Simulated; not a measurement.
# PtK2Br6, PBE: a self-consistent calculation at fixed positions

Program: an electronic-structure code (development build), plane waves with its own PAW datasets. The cell is a slab in vacuum. It was generated, and needn't be a real material.

## Input

Lengths are in Å, energies in eV and positions fractional. Keys for the starting density, mixing and convergence are left out.

```yaml
crystal:
  lattice:
    - [7.157099, 0.0, 0.0]
    - [-3.498171, -6.54134, 0.0]
    - [0.0, 0.0, 14.786081]
  atoms:
    - { symbol: Pt, position: [0.896752, 0.053937, 0.070137] }
    - { symbol: K, position: [0.69589, 0.408774, 0.146386] }
    - { symbol: K, position: [0.885616, 0.038667, 0.348173] }
    - { symbol: Br, position: [0.937757, 0.598477, 0.348271] }
    - { symbol: Br, position: [0.080236, 0.85178, 0.141065] }
    - { symbol: Br, position: [0.60063, 0.890515, 0.138672] }
    - { symbol: Br, position: [0.41179, 0.523589, 0.356496] }
    - { symbol: Br, position: [0.123156, 0.342738, 0.152155] }
    - { symbol: Br, position: [0.407044, 0.047439, 0.359764] }
kpoints:
  mp_grid: { grid: [3, 3, 1], shift: [0.0, 0.0, 0.0] }
magnetization:
  spin_polarized: false
scf:
  occupations: { method: fermi_dirac, width: 0.0223 }
  lower_state_search: "off"
hamiltonian:
  pseudopotentials: { kind: paw }
  xc: pbe
basis:
  ecutwfc: 420
```

## Result

- Free energy: -32300.7223 eV per cell, -3588.9691 eV per atom (its zero depends on the PAW datasets)
- Energy extrapolated to zero smearing: -32300.7112 eV per cell
- Valence electrons: 78
- k-points at the start of the run: 5
- Spin: not polarised

Electrons near each atom are the smooth valence density's integral over a sphere (radii in Å: Pt 1.40, K 1.40, Br 1.40). The spheres may overlap, only waves up to 11 Å⁻¹ are summed, and the values aren't ionic charges.

| Atom | Electrons |
|---|---|
| Pt 1 | 17.14 |
| K 2 | 7.80 |
| K 3 | 7.78 |
| Br 4 | 5.88 |
| Br 5 | 5.98 |
| Br 6 | 6.39 |
| Br 7 | 5.84 |
| Br 8 | 6.14 |
| Br 9 | 5.87 |

Long-wave Fourier components of the smooth valence density, as its integral over the cell times exp(-iG·r), in electrons:

| h k l | d, Å | Re | Im |
|---|---|---|---|
| 0 0 1 | 14.786 | 16.0 | -53.5 |
| 0 0 2 | 7.393 | -3.17 | -12.7 |
| 0 1 0 | 6.541 | 15.8 | -5.05 |
| 1 0 0 | 6.311 | 15.9 | 14.0 |
| 1 -1 0 | 6.246 | 9.21 | 11.7 |
| 0 1 1 | 5.982 | 8.96 | -11.6 |
| 0 1 -1 | 5.982 | 13.7 | 1.66 |
| 1 0 1 | 5.805 | 19.8 | 2.23 |
| 1 0 -1 | 5.805 | 4.36 | 18.9 |
| 1 -1 1 | 5.754 | 10.3 | 6.05 |
| 1 -1 -1 | 5.754 | 1.21 | 14.6 |
| 0 0 3 | 4.929 | 4.09 | -30.9 |
| 0 1 2 | 4.899 | 4.61 | -9.25 |
| 0 1 -2 | 4.899 | 14.0 | 4.75 |

This state isn't known to be the ground state.
